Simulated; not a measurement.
# Sr2In4Ir2, r2SCAN: a self-consistent calculation at fixed positions

Program: an electronic-structure code (development build), plane waves with its own PAW datasets. The cell is a known structure type with other elements put in, at an estimated volume. It was generated, and needn't be a real material.

## Input

Lengths are in Å, energies in eV and positions fractional. Keys for the starting density, mixing and convergence are left out.

```yaml
crystal:
  lattice:
    - [4.39413978, 0.0, 0.0]
    - [2.19707039, -5.70603816, 0.0]
    - [0.0, 0.0, -7.98934486]
  atoms:
    - { symbol: Sr, position: [0.05421, 0.89158, 0.75] }
    - { symbol: Sr, position: [0.94579, 0.10842, 0.25] }
    - { symbol: In, position: [0.33619, 0.32762, 0.94503] }
    - { symbol: In, position: [0.66381, 0.67238, 0.44503] }
    - { symbol: In, position: [0.66381, 0.67238, 0.05497] }
    - { symbol: In, position: [0.33619, 0.32762, 0.55497] }
    - { symbol: Ir, position: [0.78136, 0.43728, 0.75] }
    - { symbol: Ir, position: [0.21864, 0.56272, 0.25] }
kpoints:
  mp_grid: { grid: [5, 3, 3], shift: [0.5, 0.5, 0.0] }
magnetization:
  spin_polarized: false
scf:
  occupations: { method: fermi_dirac, width: 0.0354 }
  lower_state_search: "off"
hamiltonian:
  pseudopotentials: { kind: paw }
  xc: r2scan
basis:
  ecutwfc: 500
```

## Result

- Free energy: -53459.1058 eV per cell, -6682.3882 eV per atom (its zero depends on the PAW datasets)
- Energy extrapolated to zero smearing: -53459.0986 eV per cell
- Valence electrons: 106
- k-points at the start of the run: 16
- Spin: not polarised

Electrons near each atom are the smooth valence density's integral over a sphere (radii in Å: Sr 1.40, In 1.40, Ir 1.40). The spheres may overlap, only waves up to 11 Å⁻¹ are summed, and the values aren't ionic charges.

| Atom | Electrons |
|---|---|
| Sr 1 | 8.03 |
| Sr 2 | 8.03 |
| In 3 | 11.56 |
| In 4 | 11.56 |
| In 5 | 11.56 |
| In 6 | 11.56 |
| Ir 7 | 16.01 |
| Ir 8 | 16.01 |

Long-wave Fourier components of the smooth valence density, as its integral over the cell times exp(-iG·r), in electrons:

| h k l | d, Å | Re | Im |
|---|---|---|---|
| 0 1 0 | 5.706 | -35.7 | 0.00 |
| 0 1 1 | 4.643 | 13.9 | 0.00 |
| 0 1 -1 | 4.643 | -13.9 | 0.00 |
| 1 0 0 | 4.101 | -2.86 | 0.00 |
| 1 1 0 | 4.101 | -2.86 | 0.00 |
| 0 0 2 | 3.995 | -8.66 | 0.00 |
| 1 0 1 | 3.648 | -9.30 | 0.00 |
| 1 0 -1 | 3.648 | 9.30 | 0.00 |
| 1 1 1 | 3.648 | 9.30 | 0.00 |
| 1 1 -1 | 3.648 | -9.30 | 0.00 |
| 0 1 2 | 3.272 | 0.52 | 0.00 |
| 0 1 -2 | 3.272 | 0.52 | 0.00 |
| 1 2 0 | 2.876 | 22.9 | 0.00 |
| 1 -1 0 | 2.876 | 22.9 | 0.00 |

This state isn't known to be the ground state.
